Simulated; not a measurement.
# ClNi, PBE: a self-consistent calculation at fixed positions

Program: an electronic-structure code (development build), plane waves with its own PAW datasets. The cell is a known structure type with other elements put in, at an estimated volume. It was generated, and needn't be a real material.

## Input

Lengths are in Å, energies in eV and positions fractional. Keys for the starting density, mixing and convergence are left out.

```yaml
crystal:
  lattice:
    - [0.0, 2.55862593, 2.55862593]
    - [2.55862593, 0.0, 2.55862593]
    - [2.55862593, 2.55862593, 0.0]
  atoms:
    - { symbol: Cl, position: [0.5, 0.5, 0.5] }
    - { symbol: Ni, position: [0.0, 0.0, 0.0], spin: 2, spin_axis: [1.0, 0.0, 0.0] }
kpoints:
  mp_grid: { grid: [6, 6, 6], shift: [0.0, 0.0, 0.0] }
magnetization:
  noncollinear: true
  spin_orbit: false
  spin_spiral: { q: [0.0, 0.0, 0.0] }
scf:
  occupations: { method: fermi_dirac }
hamiltonian:
  pseudopotentials: { kind: paw }
  xc: pbe
basis:
  ecutwfc: 420
```

## Result

- Free energy: -6919.0445 eV per cell, -3459.5223 eV per atom (its zero depends on the PAW datasets)
- Energy extrapolated to zero smearing: -6919.0156 eV per cell
- Valence electrons: 25
- k-points at the start of the run: 16
- Spin: spinor wavefunctions

Electrons near each atom are the smooth valence density's integral over a sphere (radii in Å: Cl 1.28, Ni 1.38). The spheres may overlap, only waves up to 11 Å⁻¹ are summed, and the values aren't ionic charges. The spin moments are the program's own, under a smooth weight round each atom that overlaps its neighbours', so an atom can show some of a neighbour's spin and they needn't add up to the total. Each is in the spiral's frame at its atom.

| Atom | Electrons | Spin moment (x, y, z), μB |
|---|---|---|
| Cl 1 | 6.26 | 0.09, 0.00, 0.00 |
| Ni 2 | 17.17 | 0.89, 0.00, 0.00 |

Long-wave Fourier components of the smooth valence density, as its integral over the cell times exp(-iG·r), in electrons:

| h k l | d, Å | Re | Im |
|---|---|---|---|
| 0 1 0 | 2.954 | 10.1 | 0.00 |
| 1 0 0 | 2.954 | 10.1 | 0.00 |
| 1 1 1 | 2.954 | 10.1 | 0.00 |
| 0 0 1 | 2.954 | 10.1 | 0.00 |
| 0 1 1 | 2.559 | 15.2 | 0.00 |
| 1 0 1 | 2.559 | 15.2 | 0.00 |
| 1 1 0 | 2.559 | 15.2 | 0.00 |
| 0 1 -1 | 1.809 | 10.6 | 0.00 |
| 1 0 -1 | 1.809 | 10.6 | 0.00 |
| 1 1 2 | 1.809 | 10.6 | 0.00 |
| 1 2 1 | 1.809 | 10.6 | 0.00 |
| 1 -1 0 | 1.809 | 10.6 | 0.00 |
| 2 1 1 | 1.809 | 10.6 | 0.00 |
| 0 1 2 | 1.543 | 7.91 | 0.00 |

This state isn't known to be the ground state.
